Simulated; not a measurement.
# S6Cs2Mn, PBE +U: a self-consistent calculation at fixed positions

Program: an electronic-structure code (development build), plane waves with its own PAW datasets. The cell is a known structure type with other elements put in, at an estimated volume. It was generated, and needn't be a real material.

## Input

Lengths are in Å, energies in eV and positions fractional. Keys for the starting density, mixing and convergence are left out.

```yaml
crystal:
  lattice:
    - [-3.51847113, 3.51847113, 4.97248391]
    - [3.51847113, -3.51847113, 4.97248391]
    - [3.51847113, 3.51847113, -4.97248391]
  atoms:
    - { symbol: S, position: [0.199, 0.199, 0.0] }
    - { symbol: S, position: [0.801, 0.801, 0.0] }
    - { symbol: S, position: [0.197, 0.197, 0.394] }
    - { symbol: S, position: [0.197, 0.803, 0.0] }
    - { symbol: S, position: [0.803, 0.803, 0.606] }
    - { symbol: S, position: [0.803, 0.197, 0.0] }
    - { symbol: Cs, position: [0.75, 0.25, 0.5] }
    - { symbol: Cs, position: [0.25, 0.75, 0.5] }
    - { symbol: Mn, position: [0.0, 0.0, 0.0], spin: 4.5 }
kpoints:
  mp_grid: { grid: [3, 3, 4], shift: [0.5, 0.5, 0.0] }
magnetization:
  spin_polarized: true
scf:
  occupations: { method: fermi_dirac }
  lower_state_search: "off"
hamiltonian:
  pseudopotentials: { kind: paw }
  xc: pbe
  hubbard:
    projectors: all-electron-ortho-atomic
    sites: [{ species: Mn, l: d, u: 2.36, j: 0.81 }]
total_charge: -1
basis:
  ecutwfc: 420
```

## Result

- Free energy: -20643.1670 eV per cell, -2293.6852 eV per atom (its zero depends on the PAW datasets)
- Energy extrapolated to zero smearing: -20643.0156 eV per cell
- Valence electrons: 70
- k-points at the start of the run: 14
- Spin: collinear
- Total spin moment of the cell: about 5.5 μB

Electrons near each atom are the smooth valence density's integral over a sphere (radii in Å: S 1.32, Cs 1.40, Mn 1.40). The spheres may overlap, only waves up to 11 Å⁻¹ are summed, and the values aren't ionic charges. The spin moments are the program's own, from other spheres that don't overlap.

| Atom | Electrons | Spin moment, μB |
|---|---|---|
| S 1 | 5.50 | 0.23 |
| S 2 | 5.50 | 0.23 |
| S 3 | 5.54 | 0.22 |
| S 4 | 5.53 | 0.22 |
| S 5 | 5.54 | 0.22 |
| S 6 | 5.53 | 0.22 |
| Cs 7 | 6.73 | 0.05 |
| Cs 8 | 6.73 | 0.05 |
| Mn 9 | 17.61 | 1.97 |

Eigenvalues of the Hubbard occupation matrices (spin up; spin down):

- Mn 9 3d: 0.59 0.59 0.97 0.97 0.97; 0.24 0.24 0.24 0.56 0.57

Long-wave Fourier components of the smooth valence density, as its integral over the cell times exp(-iG·r), in electrons:

| h k l | d, Å | Re | Im |
|---|---|---|---|
| 0 1 0 | 5.744 | 22.7 | 0.00 |
| 0 1 -1 | 5.744 | 22.7 | 0.00 |
| 1 0 0 | 5.744 | 22.7 | 0.00 |
| 1 0 -1 | 5.744 | 22.7 | 0.00 |
| 0 0 1 | 4.976 | 12.2 | 0.00 |
| 1 -1 0 | 4.976 | 12.2 | 0.00 |
| 1 1 -1 | 4.973 | 12.1 | 0.00 |
| 1 -1 1 | 3.518 | 15.4 | 0.00 |
| 1 -1 -1 | 3.518 | 15.4 | 0.00 |
| 1 1 0 | 3.517 | 15.3 | 0.00 |
| 1 1 -2 | 3.517 | 15.3 | 0.00 |
| 0 2 -1 | 3.517 | 15.3 | 0.00 |
| 2 0 -1 | 3.517 | 15.3 | 0.00 |
| 0 1 1 | 3.000 | 9.39 | 0.00 |

This state isn't known to be the ground state.
